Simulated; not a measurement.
# Ni2As2La, a composed functional: a self-consistent calculation at fixed positions

Program: an electronic-structure code (development build), plane waves with its own PAW datasets. The cell is a known structure type with other elements put in, at an estimated volume. It was generated, and needn't be a real material.

## Input

Lengths are in Å, energies in eV and positions fractional. Keys for the starting density, mixing and convergence are left out.

```yaml
crystal:
  lattice:
    - [0.0, 3.998941, 0.0]
    - [3.998941, 0.0, 0.0]
    - [1.999471, 1.999471, -4.869232]
  atoms:
    - { symbol: Ni, position: [0.75, 0.25, 0.5] }
    - { symbol: Ni, position: [0.25, 0.75, 0.5] }
    - { symbol: As, position: [0.375, 0.375, 0.25] }
    - { symbol: As, position: [0.625, 0.625, 0.75] }
    - { symbol: La, position: [0.0, 0.0, 0.0] }
kpoints:
  mp_grid: { grid: [3, 3, 3], shift: [0, 0, 0] }
magnetization:
  spin_polarized: false
scf:
  occupations: { method: fermi_dirac }
hamiltonian:
  pseudopotentials: { kind: paw }
  xc:
    exchange: pbe
    correlation: pbe
    exx: [{ coeff: 0.211, omega: 1.049 }, { coeff: 0.101 }]
basis:
  ecutwfc: 420
```

## Result

The hybrid ran on the mesh above. Its free energy and density were then corrected to a 5×5×4 mesh, by adding the change that a PBE run showed between the two meshes.

- Free energy: -27647.4752 eV per cell, -5529.4950 eV per atom (its zero depends on the PAW datasets)
- Valence electrons: 77
- k-points at the start of the run: 6
- Spin: not polarised

Electrons near each atom are the smooth valence density's integral over a sphere (radii in Å: Ni 1.38, As 1.40, La 1.40). The spheres may overlap, only waves up to 11 Å⁻¹ are summed, and the values aren't ionic charges.

| Atom | Electrons |
|---|---|
| Ni 1 | 18.03 |
| Ni 2 | 18.03 |
| As 3 | 14.53 |
| As 4 | 14.53 |
| La 5 | 8.37 |

Long-wave Fourier components of the smooth valence density, as its integral over the cell times exp(-iG·r), in electrons:

| h k l | d, Å | Re | Im |
|---|---|---|---|
| 0 0 1 | 4.869 | -24.9 | 0.00 |
| 0 1 1 | 3.699 | -10.5 | 0.00 |
| 1 0 1 | 3.699 | -10.5 | 0.00 |
| 0 1 0 | 3.699 | -10.5 | 0.00 |
| 1 0 0 | 3.699 | -10.5 | 0.00 |
| 1 1 1 | 2.828 | -3.80 | 0.00 |
| 1 -1 0 | 2.828 | -3.80 | 0.00 |
| 0 1 2 | 2.520 | 15.3 | 0.00 |
| 1 0 2 | 2.520 | 15.3 | 0.00 |
| 0 1 -1 | 2.520 | 15.3 | 0.00 |
| 1 0 -1 | 2.520 | 15.3 | 0.00 |
| 1 1 0 | 2.445 | 27.0 | 0.00 |
| 1 1 2 | 2.445 | 27.0 | 0.00 |
| 1 -1 1 | 2.445 | 27.0 | 0.00 |

This state isn't known to be the ground state.
